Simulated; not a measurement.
# Mg2Ba2Ge2, a composed functional: a self-consistent calculation at fixed positions

Program: an electronic-structure code (development build), plane waves with its own PAW datasets. The cell is strained, with displaced atoms. It was generated, and needn't be a real material.

## Input

Lengths are in Å, energies in eV and positions fractional. Keys for the starting density, mixing and convergence are left out.

```yaml
crystal:
  lattice:
    - [4.744862, -0.041711, 0.005161]
    - [-0.041711, 4.740296, 0.030004]
    - [0.00881, 0.051213, 8.156094]
  atoms:
    - { symbol: Mg, position: [0.080957, 0.97106, 0.005042] }
    - { symbol: Mg, position: [0.469814, 0.489844, 0.023462] }
    - { symbol: Ba, position: [0.54686, 0.990646, 0.653783] }
    - { symbol: Ba, position: [0.975472, 0.495077, 0.372468] }
    - { symbol: Ge, position: [0.495757, 0.922818, 0.213965] }
    - { symbol: Ge, position: [0.043301, 0.505655, 0.815785] }
kpoints:
  mp_grid: { grid: [3, 3, 1], shift: [0, 0, 0] }
magnetization:
  spin_polarized: false
scf:
  occupations: { method: fermi_dirac }
hamiltonian:
  pseudopotentials: { kind: paw }
  xc:
    exchange: pbe
    correlation: pbe
    exx: { coeff: 0.184, omega: 0.262 }
basis:
  ecutwfc: 420
```

## Result

The hybrid ran on the mesh above. Its free energy and density were then corrected to a 4×4×3 mesh, by adding the change that a PBE run showed between the two meshes.

- Free energy: -24348.0386 eV per cell, -4058.0064 eV per atom (its zero depends on the PAW datasets)
- Valence electrons: 68
- k-points at the start of the run: 5
- Spin: not polarised

Electrons near each atom are the smooth valence density's integral over a sphere (radii in Å: Mg 1.40, Ba 1.40, Ge 1.40). The spheres may overlap, only waves up to 11 Å⁻¹ are summed, and the values aren't ionic charges.

| Atom | Electrons |
|---|---|
| Mg 1 | 8.94 |
| Mg 2 | 8.99 |
| Ba 3 | 7.37 |
| Ba 4 | 7.36 |
| Ge 5 | 12.92 |
| Ge 6 | 12.88 |

Long-wave Fourier components of the smooth valence density, as the integral over the cell of the density times exp(-iG·r), in electrons:

| h k l | d, Å | Re | Im |
|---|---|---|---|
| 0 0 1 | 8.156 | 16.4 | -1.59 |
| 1 0 0 | 4.744 | -1.17 | -6.53 |
| 0 1 0 | 4.739 | -1.51 | 7.21 |
| 0 1 1 | 4.120 | 2.77 | -8.95 |
| 1 0 1 | 4.105 | 1.79 | 6.01 |
| 1 0 -1 | 4.097 | -1.18 | -22.3 |
| 0 0 2 | 4.078 | -4.57 | 0.94 |
| 0 1 -1 | 4.075 | -6.08 | 13.4 |
| 1 -1 0 | 3.383 | -14.3 | 4.18 |
| 1 1 0 | 3.324 | -12.5 | -2.26 |
| 1 -1 -1 | 3.133 | 10.6 | -0.60 |
| 1 -1 1 | 3.117 | 12.1 | -3.82 |
| 0 1 2 | 3.111 | -0.13 | -20.0 |
| 1 0 2 | 3.096 | 4.67 | 16.5 |

This state isn't known to be the ground state.
